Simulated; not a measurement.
# Li4S2F8, r2SCAN: a self-consistent calculation at fixed positions

Program: an electronic-structure code (development build), plane waves with its own PAW datasets. The cell is a known structure type with other elements put in, then strained and with its atoms displaced. It was generated, and needn't be a real material.

## Input

Lengths are in Å, energies in eV and positions fractional. Keys for the starting density, mixing and convergence are left out.

```yaml
crystal:
  lattice:
    - [2.829984, 4.140484, 0.012747]
    - [2.827669, -4.138924, 0.021306]
    - [-0.038411, 0.006506, -6.328759]
  atoms:
    - { symbol: Li, position: [0.516252, 0.510007, 0.023022] }
    - { symbol: Li, position: [0.501143, 0.517482, 0.483864] }
    - { symbol: Li, position: [0.221825, 0.813113, 0.746162] }
    - { symbol: Li, position: [0.793481, 0.209528, 0.248664] }
    - { symbol: S, position: [0.862244, 0.160701, 0.75539] }
    - { symbol: S, position: [0.115787, 0.839685, 0.237041] }
    - { symbol: F, position: [0.255808, 0.744484, 0.44386] }
    - { symbol: F, position: [0.765066, 0.240859, 0.944762] }
    - { symbol: F, position: [0.773015, 0.243082, 0.554871] }
    - { symbol: F, position: [0.269823, 0.786641, 0.041733] }
    - { symbol: F, position: [0.708252, 0.79381, 0.73635] }
    - { symbol: F, position: [0.244011, 0.190945, 0.244837] }
    - { symbol: F, position: [0.833828, 0.747666, 0.247983] }
    - { symbol: F, position: [0.17334, 0.271118, 0.748187] }
kpoints:
  mp_grid: { grid: [4, 4, 3], shift: [0.5, 0.5, 0.0] }
magnetization:
  spin_polarized: false
scf:
  occupations: { method: fermi_dirac }
  lower_state_search: "off"
hamiltonian:
  pseudopotentials: { kind: paw }
  xc: r2scan
basis:
  ecutwfc: 500
```

## Result

- Free energy: -9083.5923 eV per cell, -648.8280 eV per atom (its zero depends on the PAW datasets)
- Energy extrapolated to zero smearing: -9083.4854 eV per cell
- Valence electrons: 80
- k-points at the start of the run: 24
- Spin: not polarised

Electrons near each atom are the smooth valence density's integral over a sphere (radii in Å: Li 1.40, S 1.32, F 0.96). The spheres may overlap, only waves up to 11 Å⁻¹ are summed, and the values aren't ionic charges.

| Atom | Electrons |
|---|---|
| Li 1 | 2.72 |
| Li 2 | 2.91 |
| Li 3 | 3.05 |
| Li 4 | 3.06 |
| S 5 | 10.77 |
| S 6 | 10.31 |
| F 7 | 6.90 |
| F 8 | 7.08 |
| F 9 | 7.02 |
| F 10 | 6.97 |
| F 11 | 6.84 |
| F 12 | 6.87 |
| F 13 | 7.18 |
| F 14 | 7.01 |

Long-wave Fourier components of the smooth valence density, as its integral over the cell times exp(-iG·r), in electrons:

| h k l | d, Å | Re | Im |
|---|---|---|---|
| 0 0 1 | 6.328 | 0.30 | -0.11 |
| 1 0 0 | 4.672 | 7.36 | 0.02 |
| 0 1 0 | 4.670 | 5.98 | 0.54 |
| 1 -1 0 | 4.140 | -4.17 | 3.25 |
| 0 1 -1 | 3.778 | -7.83 | -0.18 |
| 1 0 -1 | 3.775 | 9.70 | 0.90 |
| 1 0 1 | 3.743 | -9.99 | -1.75 |
| 0 1 1 | 3.738 | 11.3 | -0.96 |
| 1 -1 1 | 3.468 | -15.8 | -3.68 |
| 1 -1 -1 | 3.461 | 15.1 | -0.22 |
| 0 0 2 | 3.164 | -10.2 | -1.24 |
| 1 1 0 | 2.829 | 12.3 | -4.37 |
| 0 1 -2 | 2.633 | -7.49 | 1.48 |
| 1 0 -2 | 2.631 | -11.3 | -0.34 |

This state isn't known to be the ground state.
